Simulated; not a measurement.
# CoLiO2, r2SCAN: a self-consistent calculation at fixed positions

Program: an electronic-structure code (development build), plane waves with its own PAW datasets. The cell is a known structure type with other elements put in, then strained and with its atoms displaced. It was generated, and needn't be a real material.

## Input

Lengths are in Å, energies in eV and positions fractional. Keys for the starting density, mixing and convergence are left out.

```yaml
crystal:
  lattice:
    - [2.939348, -0.003326, -0.004609]
    - [-1.477909, 0.844231, 4.653455]
    - [1.472554, -2.567597, 0.004687]
  atoms:
    - { symbol: Co, position: [0.979761, 0.994467, 0.017846] }
    - { symbol: Li, position: [0.491555, 0.499712, 0.509677] }
    - { symbol: O, position: [0.269296, 0.739815, 0.238061] }
    - { symbol: O, position: [0.736289, 0.252938, 0.752945] }
kpoints:
  mp_grid: { grid: [7, 4, 7], shift: [0.5, 0.5, 0.0] }
magnetization:
  spin_polarized: true
scf:
  occupations: { method: fermi_dirac }
hamiltonian:
  pseudopotentials: { kind: paw }
  xc: r2scan
basis:
  ecutwfc: 500
```

## Result

- Free energy: -6474.6707 eV per cell, -1618.6677 eV per atom (its zero depends on the PAW datasets)
- Energy extrapolated to zero smearing: -6474.6706 eV per cell
- Valence electrons: 32
- k-points at the start of the run: 98
- Spin: collinear, with every site's spin moment under 0.01 μB

Electrons near each atom are the smooth valence density's integral over a sphere (radii in Å: Co 1.39, Li 1.40, O 0.95). The spheres may overlap, only waves up to 11 Å⁻¹ are summed, and the values aren't ionic charges.

| Atom | Electrons |
|---|---|
| Co 1 | 16.71 |
| Li 2 | 3.65 |
| O 3 | 5.65 |
| O 4 | 5.64 |

Long-wave Fourier components of the smooth valence density, as its integral over the cell times exp(-iG·r), in electrons:

| h k l | d, Å | Re | Im |
|---|---|---|---|
| 0 1 0 | 4.653 | 11.8 | 0.49 |
| 0 0 1 | 2.526 | 9.90 | -1.15 |
| 1 -1 1 | 2.511 | 10.3 | -0.21 |
| 1 0 0 | 2.504 | 8.64 | 1.34 |
| 0 1 -1 | 2.404 | 5.01 | 1.77 |
| 1 -1 0 | 2.398 | 5.16 | 1.41 |
| 1 0 1 | 2.398 | 5.14 | 0.07 |
| 0 2 0 | 2.327 | 5.16 | 0.42 |
| 0 1 1 | 2.073 | 17.6 | -0.54 |
| 1 -2 1 | 2.061 | 17.5 | -0.77 |
| 1 1 0 | 2.053 | 17.3 | 1.69 |
| 1 -2 0 | 1.887 | 8.68 | 0.39 |
| 0 2 -1 | 1.884 | 7.71 | 1.56 |
| 1 1 1 | 1.884 | 7.56 | 0.46 |

This state isn't known to be the ground state.
